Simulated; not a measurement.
# O10Sr2P4, PBEsol: a self-consistent calculation at fixed positions

Program: an electronic-structure code (development build), plane waves with its own PAW datasets. The cell is a slab in vacuum. It was generated, and needn't be a real material.

## Input

Lengths are in Å, energies in eV and positions fractional. Keys for the starting density, mixing and convergence are left out.

```yaml
crystal:
  lattice:
    - [7.689405, 0.0, 0.0]
    - [1.84089, -5.466168, 0.0]
    - [0.0, 0.0, 21.28621747]
  atoms:
    - { symbol: O, position: [0.811035, 0.095275, 0.43226757] }
    - { symbol: O, position: [0.437685, 0.624716, 0.51566178] }
    - { symbol: Sr, position: [0.878824, 0.749221, 0.49608368] }
    - { symbol: Sr, position: [0.352999, 0.939362, 0.44304248] }
    - { symbol: P, position: [0.284692, 0.665862, 0.58453098] }
    - { symbol: O, position: [0.568847, 0.067909, 0.51782301] }
    - { symbol: O, position: [0.677159, 0.623085, 0.43588048] }
    - { symbol: P, position: [0.620379, 0.345034, 0.47777922] }
    - { symbol: O, position: [0.814924, 0.378695, 0.54828131] }
    - { symbol: O, position: [0.458375, 0.319802, 0.39931942] }
    - { symbol: O, position: [0.144959, 0.435363, 0.54460077] }
    - { symbol: O, position: [0.089679, 0.267456, 0.40314864] }
    - { symbol: O, position: [0.128721, 0.752111, 0.40638571] }
    - { symbol: O, position: [0.112205, 0.961093, 0.54358555] }
    - { symbol: P, position: [0.041125, 0.219036, 0.56916496] }
    - { symbol: P, position: [0.563192, 0.016792, 0.60068058] }
kpoints:
  mp_grid: { grid: [3, 4, 1], shift: [0.0, 0.0, 0.0] }
magnetization:
  spin_polarized: false
scf:
  occupations: { method: fermi_dirac }
  lower_state_search: "off"
hamiltonian:
  pseudopotentials: { kind: paw }
  xc: pbesol
efield:
  axis: 3
  dipole_correction: true
basis:
  ecutwfc: 420
```

## Result

- Free energy: -15536.7791 eV per cell, -971.0487 eV per atom (its zero depends on the PAW datasets)
- Energy extrapolated to zero smearing: -15536.4585 eV per cell
- Valence electrons: 100
- k-points at the start of the run: 7
- Spin: not polarised

Electrons near each atom are the smooth valence density's integral over a sphere (radii in Å: O 0.95, Sr 1.40, P 1.39). The spheres may overlap, only waves up to 11 Å⁻¹ are summed, and the values aren't ionic charges.

| Atom | Electrons |
|---|---|
| O 1 | 5.38 |
| O 2 | 5.62 |
| Sr 3 | 8.20 |
| Sr 4 | 8.13 |
| P 5 | 4.32 |
| O 6 | 5.63 |
| O 7 | 5.47 |
| P 8 | 4.78 |
| O 9 | 5.60 |
| O 10 | 5.24 |
| O 11 | 5.62 |
| O 12 | 5.16 |
| O 13 | 5.22 |
| O 14 | 5.88 |
| P 15 | 6.67 |
| P 16 | 4.34 |

Long-wave Fourier components of the smooth valence density, as its integral over the cell times exp(-iG·r), in electrons:

| h k l | d, Å | Re | Im |
|---|---|---|---|
| 0 0 1 | 21.286 | -90.9 | -5.88 |
| 0 0 2 | 10.643 | 67.0 | 9.38 |
| 1 0 0 | 7.287 | 0.02 | -2.33 |
| 0 0 3 | 7.095 | -36.7 | -8.81 |
| 1 0 1 | 6.894 | -0.43 | 1.93 |
| 1 0 -1 | 6.894 | 0.35 | -0.11 |
| 1 0 2 | 6.013 | -0.26 | 0.02 |
| 1 0 -2 | 6.013 | 0.06 | 5.34 |
| 0 1 0 | 5.466 | 2.34 | -0.67 |
| 0 0 4 | 5.322 | 9.17 | 3.81 |
| 0 1 1 | 5.294 | -2.55 | -0.64 |
| 0 1 -1 | 5.294 | -1.51 | -0.16 |
| 1 1 0 | 5.250 | 3.95 | -2.06 |
| 1 1 1 | 5.098 | -2.51 | 0.91 |

This state isn't known to be the ground state.
